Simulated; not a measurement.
# S6PdTa2, r2SCAN: a self-consistent calculation at fixed positions

Program: an electronic-structure code (development build), plane waves with its own PAW datasets. The cell is strained, with displaced atoms. It was generated, and needn't be a real material.

## Input

Lengths are in Å, energies in eV and positions fractional. Keys for the starting density, mixing and convergence are left out.

```yaml
crystal:
  lattice:
    - [0.033805, 3.335274, -0.034482]
    - [5.966947, -1.606748, 0.015263]
    - [-1.576811, 1.746091, -9.137384]
  atoms:
    - { symbol: S, position: [0.034984, 0.747537, 0.754171] }
    - { symbol: S, position: [0.992242, 0.261531, 0.257642] }
    - { symbol: Pd, position: [0.051534, 0.050216, 0.000421] }
    - { symbol: S, position: [0.734971, 0.665873, 0.153926] }
    - { symbol: S, position: [0.288937, 0.30474, 0.861052] }
    - { symbol: Ta, position: [0.363774, 0.937949, 0.29024] }
    - { symbol: Ta, position: [0.580305, 0.023131, 0.703818] }
    - { symbol: S, position: [0.294524, 0.245085, 0.52394] }
    - { symbol: S, position: [0.656957, 0.734576, 0.437497] }
kpoints:
  mp_grid: { grid: [6, 3, 2], shift: [0.5, 0.0, 0.0] }
magnetization:
  spin_polarized: false
scf:
  occupations: { method: fermi_dirac, width: 0.0173 }
  lower_state_search: "off"
hamiltonian:
  pseudopotentials: { kind: paw }
  xc: r2scan
basis:
  ecutwfc: 500
```

## Result

- Free energy: -32314.3774 eV per cell, -3590.4864 eV per atom (its zero depends on the PAW datasets)
- Energy extrapolated to zero smearing: -32314.3774 eV per cell
- Valence electrons: 80
- k-points at the start of the run: 18
- Spin: not polarised

Electrons near each atom are the smooth valence density's integral over a sphere (radii in Å: S 1.32, Pd 1.40, Ta 1.40). The spheres may overlap, only waves up to 11 Å⁻¹ are summed, and the values aren't ionic charges.

| Atom | Electrons |
|---|---|
| S 1 | 5.43 |
| S 2 | 5.28 |
| Pd 3 | 17.33 |
| S 4 | 5.33 |
| S 5 | 5.54 |
| Ta 6 | 11.10 |
| Ta 7 | 11.18 |
| S 8 | 5.22 |
| S 9 | 5.33 |

Long-wave Fourier components of the smooth valence density, as its integral over the cell times exp(-iG·r), in electrons:

| h k l | d, Å | Re | Im |
|---|---|---|---|
| 0 0 1 | 9.119 | 6.70 | -1.76 |
| 0 1 0 | 5.894 | 30.4 | -2.88 |
| 0 1 -1 | 5.391 | 2.48 | -6.87 |
| 0 1 1 | 4.602 | 11.9 | -3.44 |
| 0 0 2 | 4.560 | -4.64 | 1.90 |
| 0 1 -2 | 3.950 | -0.19 | -6.93 |
| 0 1 2 | 3.339 | 1.30 | -7.18 |
| 1 0 0 | 3.194 | 3.09 | -6.61 |
| 1 -1 1 | 3.177 | 13.6 | -2.20 |
| 1 0 1 | 3.164 | 14.3 | -4.54 |
| 1 -1 0 | 3.106 | 8.84 | -1.19 |
| 0 0 3 | 3.040 | 13.1 | -0.18 |
| 0 2 -1 | 2.957 | 5.95 | -8.64 |
| 0 2 0 | 2.947 | 6.50 | -5.08 |

This state isn't known to be the ground state.
